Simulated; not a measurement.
# HoH2, a composed functional: a self-consistent calculation at fixed positions

Program: an electronic-structure code (development build), plane waves with its own PAW datasets. The cell matches entry 9009018 of the Crystallography Open Database, at 1.022 times its volume per atom.

## Input

Lengths are in Å, energies in eV and positions fractional. Keys for the starting density, mixing and convergence are left out.

```yaml
crystal:
  lattice:
    - [0.0, 2.601636, 2.601636]
    - [2.601636, 0.0, 2.601636]
    - [2.601636, 2.601636, 0.0]
  atoms:
    - { symbol: Ho, position: [0.0, 0.0, 0.0] }
    - { symbol: H, position: [0.25, 0.25, 0.25] }
    - { symbol: H, position: [0.75, 0.75, 0.75] }
kpoints:
  mp_grid: { grid: [4, 4, 4], shift: [0, 0, 0] }
magnetization:
  spin_polarized: false
scf:
  occupations: { method: fermi_dirac, width: 0.0487 }
hamiltonian:
  pseudopotentials: { kind: paw }
  xc: { preset: r2scan0, exx: 0.387 }
basis:
  ecutwfc: 500
```

## Result

The hybrid ran on the mesh above. Its free energy and density were then corrected to a 6×6×6 mesh, by adding the change that an r2SCAN run showed between the two meshes.

- Free energy: -11354.6100 eV per cell, -3784.8700 eV per atom (its zero depends on the PAW datasets)
- Valence electrons: 23
- Spin: not polarised

Electrons near each atom are the smooth valence density's integral over a sphere (radii in Å: Ho 1.40, H 0.66). The spheres may overlap, only waves up to 11 Å⁻¹ are summed, and the values aren't ionic charges.

| Atom | Electrons |
|---|---|
| Ho 1 | 18.70 |
| H 2 | 0.70 |
| H 3 | 0.70 |

Long-wave Fourier components of the smooth valence density, as its integral over the cell times exp(-iG·r), in electrons:

| h k l | d, Å | Re | Im |
|---|---|---|---|
| 0 0 1 | 3.004 | 13.3 | 0.00 |
| 0 1 0 | 3.004 | 13.3 | 0.00 |
| 1 0 0 | 3.004 | 13.3 | 0.00 |
| 1 1 1 | 3.004 | 13.3 | 0.00 |
| 0 1 1 | 2.602 | 10.7 | 0.00 |
| 1 0 1 | 2.602 | 10.7 | 0.00 |
| 1 1 0 | 2.602 | 10.7 | 0.00 |
| 0 1 -1 | 1.840 | 9.20 | 0.00 |
| 1 0 -1 | 1.840 | 9.20 | 0.00 |
| 1 1 2 | 1.840 | 9.18 | 0.00 |
| 1 2 1 | 1.840 | 9.21 | 0.00 |
| 1 -1 0 | 1.840 | 9.21 | 0.00 |
| 2 1 1 | 1.840 | 9.21 | 0.00 |
| 0 1 2 | 1.569 | 6.42 | 0.00 |

A later search on this cell and these settings reached a lower state, so the state above isn't the ground state.
